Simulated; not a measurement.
# FeNMg2Cu4O6, PBE: a self-consistent calculation at fixed positions

Program: an electronic-structure code (development build), plane waves with its own PAW datasets. The cell is a stack of two films. It was generated, and needn't be a real material.

## Input

Lengths are in Å, energies in eV and positions fractional. Keys for the starting density, mixing and convergence are left out.

```yaml
crystal:
  lattice:
    - [3.398618, 0.070123, 0.079914]
    - [-0.792548, -2.787333, -0.056968]
    - [0.332494, 0.199684, 14.932698]
  atoms:
    - { symbol: Fe, position: [0.384835, 0.620407, 0.0508], spin: 4.0 }
    - { symbol: "N", position: [0.759321, 0.316995, 0.085335] }
    - { symbol: Mg, position: [0.415769, 0.555072, 0.500954] }
    - { symbol: Mg, position: [0.898034, 0.799595, 0.900569] }
    - { symbol: Cu, position: [0.938264, 0.007169, 0.37147], spin: 1.0 }
    - { symbol: Cu, position: [0.919391, 0.983002, 0.630832], spin: 1.0 }
    - { symbol: Cu, position: [0.415072, 0.329867, 0.228274], spin: 1.0 }
    - { symbol: Cu, position: [0.426944, 0.341731, 0.767011], spin: 1.0 }
    - { symbol: O, position: [0.904992, 0.590637, 0.506943] }
    - { symbol: O, position: [0.413537, 0.705997, 0.901518] }
    - { symbol: O, position: [0.410248, 0.048351, 0.384095] }
    - { symbol: O, position: [0.433364, 0.053925, 0.620477] }
    - { symbol: O, position: [0.915742, 0.294948, 0.22084] }
    - { symbol: O, position: [0.918664, 0.31087, 0.773684] }
kpoints:
  mp_grid: { grid: [6, 6, 2], shift: [0.0, 0.0, 0.0] }
magnetization:
  spin_polarized: true
scf:
  occupations: { method: fermi_dirac }
hamiltonian:
  pseudopotentials: { kind: paw }
  xc: pbe
basis:
  ecutwfc: 420
```

## Result

- Free energy: -38606.1942 eV per cell, -2757.5853 eV per atom (its zero depends on the PAW datasets)
- Energy extrapolated to zero smearing: -38606.0302 eV per cell
- Valence electrons: 153
- k-points at the start of the run: 40
- Spin: collinear
- Total spin moment of the cell: about 2.0 μB

Electrons near each atom are the smooth valence density's integral over a sphere (radii in Å: Fe 1.40, N 1.02, Mg 1.40, Cu 1.40, O 0.95). The spheres may overlap, only waves up to 11 Å⁻¹ are summed, and the values aren't ionic charges. The spin moments are the program's own, from other spheres that don't overlap.

| Atom | Electrons | Spin moment, μB |
|---|---|---|
| Fe 1 | 15.81 | 2.15 |
| N 2 | 4.67 | -0.07 |
| Mg 3 | 11.01 | 0.00 |
| Mg 4 | 10.82 | 0.00 |
| Cu 5 | 19.88 | -0.02 |
| Cu 6 | 19.77 | -0.03 |
| Cu 7 | 19.73 | -0.08 |
| Cu 8 | 19.85 | -0.08 |
| O 9 | 5.84 | -0.01 |
| O 10 | 5.84 | 0.03 |
| O 11 | 5.89 | -0.02 |
| O 12 | 5.83 | -0.03 |
| O 13 | 5.73 | -0.12 |
| O 14 | 5.84 | -0.02 |

Long-wave Fourier components of the smooth valence density, as its integral over the cell times exp(-iG·r), in electrons:

| h k l | d, Å | Re | Im |
|---|---|---|---|
| 0 0 1 | 14.917 | -11.8 | 2.45 |
| 0 0 2 | 7.458 | -12.9 | -0.84 |
| 0 0 3 | 4.972 | 5.06 | -3.13 |
| 0 0 4 | 3.729 | -1.31 | -5.01 |
| 1 0 0 | 3.248 | -8.86 | -4.47 |
| 1 0 1 | 3.198 | -22.9 | -5.71 |
| 1 0 -1 | 3.150 | -14.1 | -10.8 |
| 1 0 2 | 3.018 | 5.06 | 11.0 |
| 0 0 5 | 2.983 | 21.2 | -10.7 |
| 1 0 -2 | 2.939 | 8.03 | -4.54 |
| 0 1 0 | 2.770 | 0.38 | -13.6 |
| 1 0 3 | 2.766 | 11.6 | 14.0 |
| 0 1 -1 | 2.736 | -17.2 | 3.55 |
| 0 1 1 | 2.710 | -31.8 | 7.99 |

This state isn't known to be the ground state.
